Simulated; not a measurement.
# Cu10Sb4, PBEsol: a self-consistent calculation at fixed positions

Program: an electronic-structure code (development build), plane waves with its own PAW datasets. The cell is a known structure type with other elements put in, at an estimated volume. It was generated, and needn't be a real material.

## Input

Lengths are in Å, energies in eV and positions fractional. Keys for the starting density, mixing and convergence are left out.

```yaml
crystal:
  lattice:
    - [0.0, 0.0, 5.696771]
    - [6.200984, 0.0, 0.0]
    - [3.100492, 6.00542, -2.848386]
  atoms:
    - { symbol: Cu, position: [0.409, 0.926, 0.818] }
    - { symbol: Cu, position: [0.591, 0.074, 0.182] }
    - { symbol: Cu, position: [0.091, 0.744, 0.182] }
    - { symbol: Cu, position: [0.909, 0.256, 0.818] }
    - { symbol: Cu, position: [0.514, 0.736, 0.528] }
    - { symbol: Cu, position: [0.986, 0.264, 0.472] }
    - { symbol: Cu, position: [0.486, 0.264, 0.472] }
    - { symbol: Cu, position: [0.014, 0.736, 0.528] }
    - { symbol: Cu, position: [0.25, 0.5, 0.0] }
    - { symbol: Cu, position: [0.75, 0.5, 0.0] }
    - { symbol: Sb, position: [0.118, 0.12, 0.236] }
    - { symbol: Sb, position: [0.882, 0.88, 0.764] }
    - { symbol: Sb, position: [0.382, 0.356, 0.764] }
    - { symbol: Sb, position: [0.618, 0.644, 0.236] }
kpoints:
  mp_grid: { grid: [4, 3, 3], shift: [0.0, 0.0, 0.5] }
magnetization:
  spin_polarized: false
scf:
  occupations: { method: fermi_dirac }
  lower_state_search: "off"
hamiltonian:
  pseudopotentials: { kind: paw }
  xc: pbesol
basis:
  ecutwfc: 420
```

## Result

- Free energy: -91517.8113 eV per cell, -6536.9865 eV per atom (its zero depends on the PAW datasets)
- Energy extrapolated to zero smearing: -91517.7477 eV per cell
- Valence electrons: 250
- k-points at the start of the run: 14
- Spin: not polarised

Electrons near each atom are the smooth valence density's integral over a sphere (radii in Å: Cu 1.40, Sb 1.40). The spheres may overlap, only waves up to 11 Å⁻¹ are summed, and the values aren't ionic charges.

| Atom | Electrons |
|---|---|
| Cu 1 | 18.56 |
| Cu 2 | 18.56 |
| Cu 3 | 18.56 |
| Cu 4 | 18.56 |
| Cu 5 | 18.59 |
| Cu 6 | 18.59 |
| Cu 7 | 18.59 |
| Cu 8 | 18.59 |
| Cu 9 | 18.72 |
| Cu 10 | 18.72 |
| Sb 11 | 13.42 |
| Sb 12 | 13.42 |
| Sb 13 | 13.42 |
| Sb 14 | 13.42 |

Long-wave Fourier components of the smooth valence density, as its integral over the cell times exp(-iG·r), in electrons:

| h k l | d, Å | Re | Im |
|---|---|---|---|
| 0 0 1 | 6.005 | -0.42 | 0.00 |
| 0 1 0 | 5.510 | -8.30 | 0.00 |
| 0 1 1 | 5.510 | -8.30 | 0.00 |
| 1 1 -1 | 3.439 | -9.12 | 0.00 |
| 1 -1 -2 | 3.439 | 9.12 | 0.00 |
| 1 1 1 | 3.439 | 9.11 | 0.00 |
| 1 -1 0 | 3.439 | -9.11 | 0.00 |
| 0 1 2 | 3.364 | -20.8 | 0.00 |
| 0 1 -1 | 3.364 | -20.8 | 0.00 |
| 0 2 1 | 3.100 | 24.2 | 0.00 |
| 0 0 2 | 3.003 | 10.7 | 0.00 |
| 2 0 -1 | 2.848 | 5.57 | 0.00 |
| 0 2 0 | 2.755 | -41.0 | 0.00 |
| 0 2 2 | 2.755 | -41.0 | 0.00 |

This state isn't known to be the ground state.
